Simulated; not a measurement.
# As12Mn12Ca6, PBE: a self-consistent calculation at fixed positions

Program: an electronic-structure code (development build), plane waves with its own PAW datasets. The cell is a slab in vacuum. It was generated, and needn't be a real material.

## Input

Lengths are in Å, energies in eV and positions fractional. Keys for the starting density, mixing and convergence are left out.

```yaml
crystal:
  lattice:
    - [4.045831, 0.0, 0.0]
    - [0.00992, 6.662207, 0.0]
    - [0.0, 0.0, 29.36499]
  atoms:
    - { symbol: As, position: [0.398027, 0.231513, 0.058442] }
    - { symbol: As, position: [0.86261, 0.225817, 0.178658] }
    - { symbol: As, position: [0.387091, 0.235804, 0.297264] }
    - { symbol: As, position: [0.947161, 0.256837, 0.416752] }
    - { symbol: As, position: [0.453545, 0.256912, 0.535524] }
    - { symbol: As, position: [0.969748, 0.234561, 0.660603] }
    - { symbol: As, position: [0.945675, 0.733836, 0.09236] }
    - { symbol: As, position: [0.384458, 0.717469, 0.220501] }
    - { symbol: As, position: [0.985143, 0.805428, 0.34576] }
    - { symbol: As, position: [0.439041, 0.71486, 0.455802] }
    - { symbol: As, position: [0.015894, 0.752112, 0.584573] }
    - { symbol: As, position: [0.445798, 0.767226, 0.690221] }
    - { symbol: Mn, position: [0.385316, 0.643677, 0.060556] }
    - { symbol: Mn, position: [0.012545, 0.630938, 0.172235] }
    - { symbol: Mn, position: [0.408179, 0.647404, 0.303637] }
    - { symbol: Mn, position: [0.897532, 0.625191, 0.410222] }
    - { symbol: Mn, position: [0.43971, 0.624502, 0.549517] }
    - { symbol: Mn, position: [0.915722, 0.676797, 0.652496] }
    - { symbol: Mn, position: [0.933197, 0.344176, 0.109397] }
    - { symbol: Mn, position: [0.359595, 0.380336, 0.207117] }
    - { symbol: Mn, position: [0.931523, 0.360869, 0.337664] }
    - { symbol: Mn, position: [0.429301, 0.41127, 0.454622] }
    - { symbol: Mn, position: [0.984858, 0.394778, 0.571007] }
    - { symbol: Mn, position: [0.415366, 0.34929, 0.69989] }
    - { symbol: Ca, position: [0.980884, 0.004609, 0.025827] }
    - { symbol: Ca, position: [0.416451, 0.979763, 0.140974] }
    - { symbol: Ca, position: [0.980816, 0.046738, 0.252808] }
    - { symbol: Ca, position: [0.356715, 0.046436, 0.379201] }
    - { symbol: Ca, position: [0.980644, 0.990265, 0.502363] }
    - { symbol: Ca, position: [0.445105, 0.025926, 0.624259] }
kpoints:
  mp_grid: { grid: [5, 3, 1], shift: [0.0, 0.5, 0.0] }
magnetization:
  spin_polarized: false
scf:
  occupations: { method: fermi_dirac }
  lower_state_search: "off"
hamiltonian:
  pseudopotentials: { kind: paw }
  xc: pbe
basis:
  ecutwfc: 420
```

## Result

- Free energy: -115952.2291 eV per cell, -3865.0743 eV per atom (its zero depends on the PAW datasets)
- Energy extrapolated to zero smearing: -115951.2822 eV per cell
- Valence electrons: 420
- k-points at the start of the run: 8
- Spin: not polarised

Electrons near each atom are the smooth valence density's integral over a sphere (radii in Å: As 1.40, Mn 1.40, Ca 1.40). The spheres may overlap, only waves up to 11 Å⁻¹ are summed, and the values aren't ionic charges.

| Atom | Electrons |
|---|---|
| As 1 | 14.17 |
| As 2 | 14.57 |
| As 3 | 14.30 |
| As 4 | 14.40 |
| As 5 | 14.31 |
| As 6 | 14.19 |
| As 7 | 14.58 |
| As 8 | 14.47 |
| As 9 | 14.35 |
| As 10 | 14.59 |
| As 11 | 14.75 |
| As 12 | 14.12 |
| Mn 13 | 14.53 |
| Mn 14 | 14.70 |
| Mn 15 | 14.26 |
| Mn 16 | 14.66 |
| Mn 17 | 14.63 |
| Mn 18 | 14.78 |
| Mn 19 | 14.52 |
| Mn 20 | 14.66 |
| Mn 21 | 14.44 |
| Mn 22 | 14.87 |
| Mn 23 | 14.52 |
| Mn 24 | 14.18 |
| Ca 25 | 8.65 |
| Ca 26 | 8.63 |
| Ca 27 | 8.76 |
| Ca 28 | 8.89 |
| Ca 29 | 8.52 |
| Ca 30 | 8.76 |

Long-wave Fourier components of the smooth valence density, as its integral over the cell times exp(-iG·r), in electrons:

| h k l | d, Å | Re | Im |
|---|---|---|---|
| 0 0 1 | 29.365 | -97.8 | -105 |
| 0 0 2 | 14.682 | 4.87 | -96.2 |
| 0 0 3 | 9.788 | 25.0 | -23.7 |
| 0 0 4 | 7.341 | -38.4 | 0.77 |
| 0 1 0 | 6.662 | -54.3 | -0.74 |
| 0 1 1 | 6.497 | 17.0 | 9.76 |
| 0 1 -1 | 6.497 | 31.5 | -16.9 |
| 0 1 2 | 6.067 | 2.51 | 16.5 |
| 0 1 -2 | 6.067 | -7.01 | -7.15 |
| 0 0 5 | 5.873 | -15.0 | -23.0 |
| 0 1 3 | 5.508 | 14.9 | 12.2 |
| 0 1 -3 | 5.508 | 18.4 | 0.34 |
| 0 1 4 | 4.934 | 7.75 | -17.8 |
| 0 1 -4 | 4.934 | -0.46 | -2.63 |

This state isn't known to be the ground state.
